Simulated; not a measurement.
# Br6Pd2, a composed functional: a self-consistent calculation at fixed positions

Program: an electronic-structure code (development build), plane waves with its own PAW datasets. The cell is a known structure type with other elements put in, then strained and with its atoms displaced. It was generated, and needn't be a real material.

## Input

Lengths are in Å, energies in eV and positions fractional. Keys for the starting density, mixing and convergence are left out.

```yaml
crystal:
  lattice:
    - [3.248213, 5.521413, 0.054741]
    - [-3.151078, 5.465332, 0.136591]
    - [-0.073863, 0.099686, 5.743965]
  atoms:
    - { symbol: Br, position: [0.32265, 0.69015, 0.278069] }
    - { symbol: Br, position: [0.298308, 0.02175, 0.738158] }
    - { symbol: Br, position: [0.024924, 0.308391, 0.230053] }
    - { symbol: Br, position: [0.696636, 0.295509, 0.754289] }
    - { symbol: Br, position: [0.710123, 0.982105, 0.248448] }
    - { symbol: Br, position: [0.008757, 0.698784, 0.748431] }
    - { symbol: Pd, position: [0.977236, 0.022262, 0.98963] }
    - { symbol: Pd, position: [0.012686, 0.972012, 0.506861] }
kpoints:
  mp_grid: { grid: [3, 4, 3], shift: [0.0, 0.5, 0.5] }
magnetization:
  spin_polarized: false
scf:
  occupations: { method: fermi_dirac }
  lower_state_search: "off"
hamiltonian:
  pseudopotentials: { kind: paw }
  xc: { exchange: pbe, correlation: lda }
basis:
  ecutwfc: 420
```

## Result

- Free energy: -30984.6054 eV per cell, -3873.0757 eV per atom (its zero depends on the PAW datasets)
- Energy extrapolated to zero smearing: -30984.4837 eV per cell
- Valence electrons: 78
- k-points at the start of the run: 18
- Spin: not polarised

Electrons near each atom are the smooth valence density's integral over a sphere (radii in Å: Br 1.40, Pd 1.40). The spheres may overlap, only waves up to 11 Å⁻¹ are summed, and the values aren't ionic charges.

| Atom | Electrons |
|---|---|
| Br 1 | 6.18 |
| Br 2 | 6.17 |
| Br 3 | 6.12 |
| Br 4 | 6.34 |
| Br 5 | 6.23 |
| Br 6 | 6.40 |
| Pd 7 | 17.76 |
| Pd 8 | 17.81 |

Long-wave Fourier components of the smooth valence density, as its integral over the cell times exp(-iG·r), in electrons:

| h k l | d, Å | Re | Im |
|---|---|---|---|
| 0 0 1 | 5.740 | -0.55 | 1.75 |
| 1 0 0 | 5.572 | 34.5 | 0.15 |
| 1 1 0 | 5.490 | 33.3 | 2.00 |
| 0 1 0 | 5.484 | 34.1 | 0.33 |
| 0 1 1 | 4.047 | 0.95 | -3.64 |
| 1 1 1 | 4.039 | -1.26 | 0.88 |
| 1 0 -1 | 4.008 | 0.87 | 2.30 |
| 1 0 1 | 3.988 | 0.61 | 5.86 |
| 1 1 -1 | 3.900 | -0.15 | -3.60 |
| 0 1 -1 | 3.888 | -1.14 | -7.47 |
| 2 1 0 | 3.202 | 13.8 | 3.12 |
| 1 -1 0 | 3.199 | 15.9 | 0.98 |
| 1 2 0 | 3.152 | 14.3 | 2.42 |
| 0 0 2 | 2.870 | 6.69 | 0.40 |

This state isn't known to be the ground state.
